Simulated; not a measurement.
# O12Ga4In4, PBE: a self-consistent calculation at fixed positions

Program: an electronic-structure code (development build), plane waves with its own PAW datasets. The cell is disordered. It was generated, and needn't be a real material.

## Input

Lengths are in Å, energies in eV and positions fractional. Keys for the starting density, mixing and convergence are left out.

```yaml
crystal:
  lattice:
    - [5.77882, -1.261659, -0.567539]
    - [0.531063, 6.604956, -0.571338]
    - [0.620216, 0.67497, 6.341932]
  atoms:
    - { symbol: O, position: [0.786772, 0.135773, 0.418686] }
    - { symbol: O, position: [0.96483, 0.530268, 0.195044] }
    - { symbol: O, position: [0.809043, 0.42028, 0.434298] }
    - { symbol: O, position: [0.617476, 0.314971, 0.81286] }
    - { symbol: O, position: [0.523333, 0.994781, 0.539436] }
    - { symbol: O, position: [0.529849, 0.239804, 0.08607] }
    - { symbol: O, position: [0.22142, 0.691875, 0.785661] }
    - { symbol: O, position: [0.391419, 0.533219, 0.962527] }
    - { symbol: O, position: [0.223182, 0.719273, 0.240441] }
    - { symbol: O, position: [0.704427, 0.56442, 0.031219] }
    - { symbol: O, position: [0.077196, 0.325279, 0.360221] }
    - { symbol: O, position: [0.06096, 0.801001, 0.998002] }
    - { symbol: Ga, position: [0.261536, 0.059921, 0.287141] }
    - { symbol: Ga, position: [0.464029, 0.483945, 0.30478] }
    - { symbol: Ga, position: [0.854549, 0.831052, 0.289089] }
    - { symbol: Ga, position: [0.267133, 0.380109, 0.667076] }
    - { symbol: In, position: [0.670583, 0.654098, 0.66351] }
    - { symbol: In, position: [0.511787, 0.891394, 0.99167] }
    - { symbol: In, position: [0.045877, 0.984128, 0.667402] }
    - { symbol: In, position: [0.922808, 0.205161, 0.028772] }
kpoints:
  mp_grid: { grid: [3, 3, 3], shift: [0.5, 0.5, 0.0] }
magnetization:
  spin_polarized: false
scf:
  occupations: { method: fermi_dirac }
  lower_state_search: "off"
hamiltonian:
  pseudopotentials: { kind: paw }
  xc: pbe
basis:
  ecutwfc: 420
```

## Result

- Free energy: -44295.0933 eV per cell, -2214.7547 eV per atom (its zero depends on the PAW datasets)
- Energy extrapolated to zero smearing: -44294.9240 eV per cell
- Valence electrons: 176
- k-points at the start of the run: 14
- Spin: not polarised

Electrons near each atom are the smooth valence density's integral over a sphere (radii in Å: O 0.95, Ga 1.40, In 1.40). The spheres may overlap, only waves up to 11 Å⁻¹ are summed, and the values aren't ionic charges.

| Atom | Electrons |
|---|---|
| O 1 | 5.34 |
| O 2 | 5.36 |
| O 3 | 5.38 |
| O 4 | 5.40 |
| O 5 | 5.35 |
| O 6 | 5.47 |
| O 7 | 5.42 |
| O 8 | 5.46 |
| O 9 | 5.43 |
| O 10 | 5.42 |
| O 11 | 5.48 |
| O 12 | 5.41 |
| Ga 13 | 11.95 |
| Ga 14 | 11.91 |
| Ga 15 | 11.97 |
| Ga 16 | 11.86 |
| In 17 | 11.39 |
| In 18 | 11.36 |
| In 19 | 11.42 |
| In 20 | 11.35 |

Long-wave Fourier components of the smooth valence density, as the integral over the cell of the density times exp(-iG·r), in electrons:

| h k l | d, Å | Re | Im |
|---|---|---|---|
| 0 1 0 | 6.597 | -4.36 | 1.43 |
| 0 0 1 | 6.404 | 3.42 | -16.4 |
| 1 0 0 | 5.894 | -2.62 | -0.39 |
| 1 -1 0 | 4.695 | 18.8 | -0.92 |
| 0 1 1 | 4.653 | -3.43 | 3.78 |
| 0 1 -1 | 4.539 | 1.69 | 9.78 |
| 1 0 -1 | 4.380 | -8.67 | 8.53 |
| 1 0 1 | 4.295 | -2.89 | -5.50 |
| 1 1 0 | 4.146 | 11.3 | -2.70 |
| 1 -1 -1 | 3.848 | -7.12 | -4.75 |
| 1 -1 1 | 3.728 | -23.4 | 4.46 |
| 1 1 1 | 3.483 | 8.16 | 3.86 |
| 1 1 -1 | 3.478 | 10.9 | -5.89 |
| 0 2 0 | 3.298 | 7.78 | 7.65 |

This state isn't known to be the ground state.
